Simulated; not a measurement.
# Au4S2O6, a composed functional: a self-consistent calculation at fixed positions

Program: an electronic-structure code (development build), plane waves with its own PAW datasets. The cell is a known structure type with other elements put in, at an estimated volume. It was generated, and needn't be a real material.

## Input

Lengths are in Å, energies in eV and positions fractional. Keys for the starting density, mixing and convergence are left out.

```yaml
crystal:
  lattice:
    - [2.624293, 4.545404, 0.0]
    - [-2.624293, 4.545404, 0.0]
    - [0.0, 0.0, 5.916113]
  atoms:
    - { symbol: Au, position: [0.0, 0.0, 0.0] }
    - { symbol: Au, position: [0.0, 0.0, 0.5] }
    - { symbol: Au, position: [0.3333, 0.3334, 0.6667] }
    - { symbol: Au, position: [0.6667, 0.6666, 0.3333] }
    - { symbol: S, position: [0.3333, 0.3334, 0.1667] }
    - { symbol: S, position: [0.6667, 0.6666, 0.8333] }
    - { symbol: O, position: [0.139, 0.264, 0.25] }
    - { symbol: O, position: [0.597, 0.139, 0.25] }
    - { symbol: O, position: [0.264, 0.597, 0.25] }
    - { symbol: O, position: [0.861, 0.736, 0.75] }
    - { symbol: O, position: [0.403, 0.861, 0.75] }
    - { symbol: O, position: [0.736, 0.403, 0.75] }
kpoints:
  mp_grid: { grid: [4, 4, 3], shift: [0.0, 0.0, 0.0] }
magnetization:
  spin_polarized: false
scf:
  occupations: { method: fermi_dirac }
  lower_state_search: "off"
hamiltonian:
  pseudopotentials: { kind: paw }
  xc: { exchange: r2scan, correlation: pbe }
basis:
  ecutwfc: 500
```

## Result

- Free energy: -57848.9109 eV per cell, -4820.7426 eV per atom (its zero depends on the PAW datasets)
- Energy extrapolated to zero smearing: -57848.9054 eV per cell
- Valence electrons: 124
- k-points at the start of the run: 26
- Spin: not polarised

Electrons near each atom are the smooth valence density's integral over a sphere (radii in Å: Au 1.40, S 1.32, O 0.95). The spheres may overlap, only waves up to 11 Å⁻¹ are summed, and the values aren't ionic charges.

| Atom | Electrons |
|---|---|
| Au 1 | 17.79 |
| Au 2 | 17.78 |
| Au 3 | 17.72 |
| Au 4 | 17.72 |
| S 5 | 11.42 |
| S 6 | 11.42 |
| O 7 | 6.24 |
| O 8 | 6.24 |
| O 9 | 6.24 |
| O 10 | 6.24 |
| O 11 | 6.24 |
| O 12 | 6.24 |

Long-wave Fourier components of the smooth valence density, as its integral over the cell times exp(-iG·r), in electrons:

| h k l | d, Å | Re | Im |
|---|---|---|---|
| 0 0 1 | 5.916 | -11.8 | 0.00 |
| 1 0 0 | 4.545 | 8.42 | 0.00 |
| 0 1 0 | 4.545 | 8.40 | 0.00 |
| 1 1 0 | 4.545 | 8.42 | 0.00 |
| 0 1 1 | 3.604 | 9.11 | 0.00 |
| 0 1 -1 | 3.604 | 1.11 | 0.00 |
| 1 0 1 | 3.604 | 9.11 | 0.00 |
| 1 0 -1 | 3.604 | 1.09 | 0.00 |
| 1 1 1 | 3.604 | 1.09 | 0.00 |
| 1 1 -1 | 3.604 | 9.11 | 0.00 |
| 0 0 2 | 2.958 | -16.8 | 0.00 |
| 1 -1 0 | 2.624 | 39.3 | 0.00 |
| 2 1 0 | 2.624 | 39.3 | 0.00 |
| 1 2 0 | 2.624 | 39.3 | 0.00 |

This state isn't known to be the ground state.
